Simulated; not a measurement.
# Sr2GaTaSi6, a composed functional: a self-consistent calculation at fixed positions

Program: an electronic-structure code (development build), plane waves with its own PAW datasets. The cell is a known structure type with other elements put in, then strained and with its atoms displaced. It was generated, and needn't be a real material.

## Input

Lengths are in Å, energies in eV and positions fractional. Keys for the starting density, mixing and convergence are left out.

```yaml
crystal:
  lattice:
    - [0.120414, 6.189137, -0.074581]
    - [6.190207, 0.120414, -0.03719]
    - [3.181641, 3.20758, -4.5527]
  atoms:
    - { symbol: Sr, position: [0.748518, 0.238906, 0.511666] }
    - { symbol: Sr, position: [0.257347, 0.753538, 0.496845] }
    - { symbol: Ga, position: [0.006225, 0.995588, 0.006096] }
    - { symbol: Ta, position: [0.503242, 0.496917, 0.002175] }
    - { symbol: Si, position: [0.245379, 0.24527, 0.490731] }
    - { symbol: Si, position: [0.742679, 0.742219, 0.502378] }
    - { symbol: Si, position: [0.241521, 0.246295, 0.005557] }
    - { symbol: Si, position: [0.279055, 0.77677, 0.994987] }
    - { symbol: Si, position: [0.778628, 0.722298, 0.008048] }
    - { symbol: Si, position: [0.726496, 0.229764, 0.006554] }
kpoints:
  mp_grid: { grid: [4, 4, 4], shift: [0.0, 0.0, 0.5] }
magnetization:
  spin_polarized: false
scf:
  occupations: { method: fermi_dirac }
  lower_state_search: "off"
hamiltonian:
  pseudopotentials: { kind: paw }
  xc: { exchange: b88, correlation: lyp }
basis:
  ecutwfc: 420
```

## Result

- Free energy: -24687.7156 eV per cell, -2468.7716 eV per atom (its zero depends on the PAW datasets)
- Energy extrapolated to zero smearing: -24687.6388 eV per cell
- Valence electrons: 70
- k-points at the start of the run: 32
- Spin: not polarised

Electrons near each atom are the smooth valence density's integral over a sphere (radii in Å: Sr 1.40, Ga 1.40, Ta 1.40, Si 1.40). The spheres may overlap, only waves up to 11 Å⁻¹ are summed, and the values aren't ionic charges.

| Atom | Electrons |
|---|---|
| Sr 1 | 8.25 |
| Sr 2 | 8.24 |
| Ga 3 | 13.36 |
| Ta 4 | 12.70 |
| Si 5 | 3.73 |
| Si 6 | 3.71 |
| Si 7 | 3.75 |
| Si 8 | 3.93 |
| Si 9 | 3.67 |
| Si 10 | 3.94 |

Long-wave Fourier components of the smooth valence density, as its integral over the cell times exp(-iG·r), in electrons:

| h k l | d, Å | Re | Im |
|---|---|---|---|
| 1 0 1 | 5.152 | 0.51 | -0.58 |
| 0 1 1 | 5.123 | 1.10 | -0.21 |
| 0 1 0 | 5.070 | 2.04 | 0.09 |
| 1 0 0 | 5.040 | 0.33 | -0.25 |
| 0 0 1 | 4.496 | 11.6 | -0.51 |
| 1 1 1 | 4.461 | 11.3 | -0.08 |
| 1 -1 0 | 4.292 | 11.2 | -1.26 |
| 1 1 2 | 3.207 | 24.1 | -1.86 |
| 1 1 0 | 3.128 | 23.5 | -0.44 |
| 1 -1 1 | 3.118 | 23.4 | -2.60 |
| 0 2 1 | 3.093 | 23.6 | 0.53 |
| 2 0 1 | 3.092 | 23.6 | -1.36 |
| 1 -1 -1 | 3.091 | 23.4 | -0.85 |
| 1 0 2 | 2.722 | 3.35 | -0.80 |

This state isn't known to be the ground state.
